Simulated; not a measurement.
# Cr2O4H2, r2SCAN +U: a self-consistent calculation at fixed positions

Program: an electronic-structure code (development build), plane waves with its own PAW datasets. The cell is a known structure type with other elements put in, at an estimated volume. It was generated, and needn't be a real material.

## Input

Lengths are in Å, energies in eV and positions fractional. Keys for the starting density, mixing and convergence are left out.

```yaml
crystal:
  lattice:
    - [4.57074373, 0.0, 0.0]
    - [0.0, 4.09483405, 0.0]
    - [0.0, 0.0, 2.74615064]
  atoms:
    - { symbol: Cr, position: [0.0, 0.27452, 0.0], spin: 3.0 }
    - { symbol: Cr, position: [0.5, 0.72548, 0.5], spin: 3.0 }
    - { symbol: O, position: [0.342, 0.4985, 0.0], spin: 0.0 }
    - { symbol: O, position: [0.842, 0.5015, 0.5], spin: 0.0 }
    - { symbol: O, position: [0.64559, 0.99916, 0.0], spin: 0.0 }
    - { symbol: O, position: [0.14559, 0.00084, 0.5], spin: 0.0 }
    - { symbol: H, position: [0.527874, 0.18762, 0.0], spin: 0.0 }
    - { symbol: H, position: [0.027874, 0.81238, 0.5], spin: 0.0 }
kpoints:
  mp_grid: { grid: [4, 5, 7], shift: [0.5, 0.0, 0.0] }
magnetization:
  spin_polarized: true
scf:
  occupations: { method: fermi_dirac, width: 0.0123 }
hamiltonian:
  pseudopotentials: { kind: paw }
  xc: r2scan
  hubbard:
    projectors: all-electron-ortho-atomic
    sites: [{ species: Cr, l: d, u: 6.91, j: 0.47 }]
basis:
  ecutwfc: 500
```

## Result

- Free energy: -9067.5924 eV per cell, -1133.4491 eV per atom (its zero depends on the PAW datasets)
- Energy extrapolated to zero smearing: -9067.5924 eV per cell
- Valence electrons: 54
- k-points at the start of the run: 24
- Spin: collinear
- Total spin moment of the cell: about 6.0 μB

Electrons near each atom are the smooth valence density's integral over a sphere (radii in Å: Cr 1.40, O 0.95, H 0.66). The spheres may overlap, only waves up to 11 Å⁻¹ are summed, and the values aren't ionic charges. The spin moments are the program's own, from other spheres that don't overlap.

| Atom | Electrons | Spin moment, μB |
|---|---|---|
| Cr 1 | 15.39 | 2.29 |
| Cr 2 | 15.39 | 2.29 |
| O 3 | 6.07 | 0.02 |
| O 4 | 6.07 | 0.02 |
| O 5 | 6.16 | 0.00 |
| O 6 | 6.16 | 0.00 |
| H 7 | 1.19 | 0.01 |
| H 8 | 1.19 | 0.01 |

Long-wave Fourier components of the smooth valence density, as the integral over the cell of the density times exp(-iG·r), in electrons:

| h k l | d, Å | Re | Im |
|---|---|---|---|
| 0 1 0 | 4.095 | -2.90 | 0.00 |
| 1 1 0 | 3.050 | 0.09 | -17.5 |
| 1 -1 0 | 3.050 | -0.09 | 17.5 |
| 1 0 1 | 2.354 | 5.98 | -0.27 |
| 1 0 -1 | 2.354 | 5.98 | -0.27 |
| 2 0 0 | 2.285 | 11.1 | -0.62 |
| 0 1 1 | 2.281 | 0.00 | -15.7 |
| 0 1 -1 | 2.281 | 0.00 | -15.7 |
| 0 2 0 | 2.047 | -0.52 | 0.00 |
| 1 1 1 | 2.041 | -2.75 | 10.5 |
| 1 1 -1 | 2.041 | -2.75 | 10.5 |
| 1 -1 1 | 2.041 | -2.75 | 10.5 |
| 1 -1 -1 | 2.041 | -2.75 | 10.5 |
| 2 1 0 | 1.996 | -0.86 | -11.8 |

This state isn't known to be the ground state.
